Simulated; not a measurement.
# Ba3Al3Ge3H3, r2SCAN: a self-consistent calculation at fixed positions

Program: an electronic-structure code (development build), plane waves with its own PAW datasets. The cell is a slab in vacuum. It was generated, and needn't be a real material.

## Input

Lengths are in Å, energies in eV and positions fractional. Keys for the starting density, mixing and convergence are left out.

```yaml
crystal:
  lattice:
    - [4.388826, 0.0, 0.0]
    - [-0.037591, -5.144273, 0.0]
    - [0.0, 0.0, 21.482909]
  atoms:
    - { symbol: Ba, position: [0.733133, 0.941067, 0.101442] }
    - { symbol: Ba, position: [0.2611, 0.987942, 0.268429] }
    - { symbol: Ba, position: [0.767056, 0.065164, 0.443464] }
    - { symbol: Al, position: [0.265767, 0.539331, 0.03072] }
    - { symbol: Al, position: [0.782068, 0.566826, 0.212128] }
    - { symbol: Al, position: [0.282884, 0.481881, 0.386228] }
    - { symbol: Ge, position: [0.316091, 0.432781, 0.144398] }
    - { symbol: Ge, position: [0.815987, 0.434063, 0.315465] }
    - { symbol: Ge, position: [0.293371, 0.467936, 0.501847] }
    - { symbol: H, position: [0.234818, 0.863648, 0.021204] }
    - { symbol: H, position: [0.715975, 0.868101, 0.194889] }
    - { symbol: H, position: [0.264089, 0.897119, 0.385752] }
kpoints:
  mp_grid: { grid: [4, 4, 1], shift: [0.0, 0.0, 0.0] }
magnetization:
  spin_polarized: false
scf:
  occupations: { method: fermi_dirac }
  lower_state_search: "off"
hamiltonian:
  pseudopotentials: { kind: paw }
  xc: r2scan
basis:
  ecutwfc: 500
```

## Result

- Free energy: -32472.3402 eV per cell, -2706.0284 eV per atom (its zero depends on the PAW datasets)
- Energy extrapolated to zero smearing: -32472.2295 eV per cell
- Valence electrons: 84
- k-points at the start of the run: 10
- Spin: not polarised

Electrons near each atom are the smooth valence density's integral over a sphere (radii in Å: Ba 1.40, Al 1.40, Ge 1.40, H 0.66). The spheres may overlap, only waves up to 11 Å⁻¹ are summed, and the values aren't ionic charges.

| Atom | Electrons |
|---|---|
| Ba 1 | 7.47 |
| Ba 2 | 7.40 |
| Ba 3 | 7.38 |
| Al 4 | 1.92 |
| Al 5 | 2.30 |
| Al 6 | 2.02 |
| Ge 7 | 13.01 |
| Ge 8 | 13.12 |
| Ge 9 | 12.69 |
| H 10 | 0.67 |
| H 11 | 0.77 |
| H 12 | 0.63 |

Long-wave Fourier components of the smooth valence density, as the integral over the cell of the density times exp(-iG·r), in electrons:

| h k l | d, Å | Re | Im |
|---|---|---|---|
| 0 0 1 | 21.483 | -11.4 | -49.3 |
| 0 0 2 | 10.742 | 2.46 | -3.71 |
| 0 0 3 | 7.161 | -14.2 | -9.62 |
| 0 0 4 | 5.371 | 2.34 | -5.73 |
| 0 1 0 | 5.144 | -18.5 | -9.32 |
| 0 1 1 | 5.003 | 1.93 | 15.1 |
| 0 1 -1 | 5.003 | 13.3 | -1.76 |
| 0 1 2 | 4.640 | 1.22 | 2.69 |
| 0 1 -2 | 4.640 | -4.70 | -1.96 |
| 1 0 0 | 4.389 | -3.85 | -7.77 |
| 1 0 1 | 4.300 | -0.94 | 0.44 |
| 1 0 -1 | 4.300 | -3.85 | 0.31 |
| 0 0 5 | 4.297 | -25.7 | 6.48 |
| 0 1 3 | 4.178 | 7.34 | -0.45 |

This state isn't known to be the ground state.
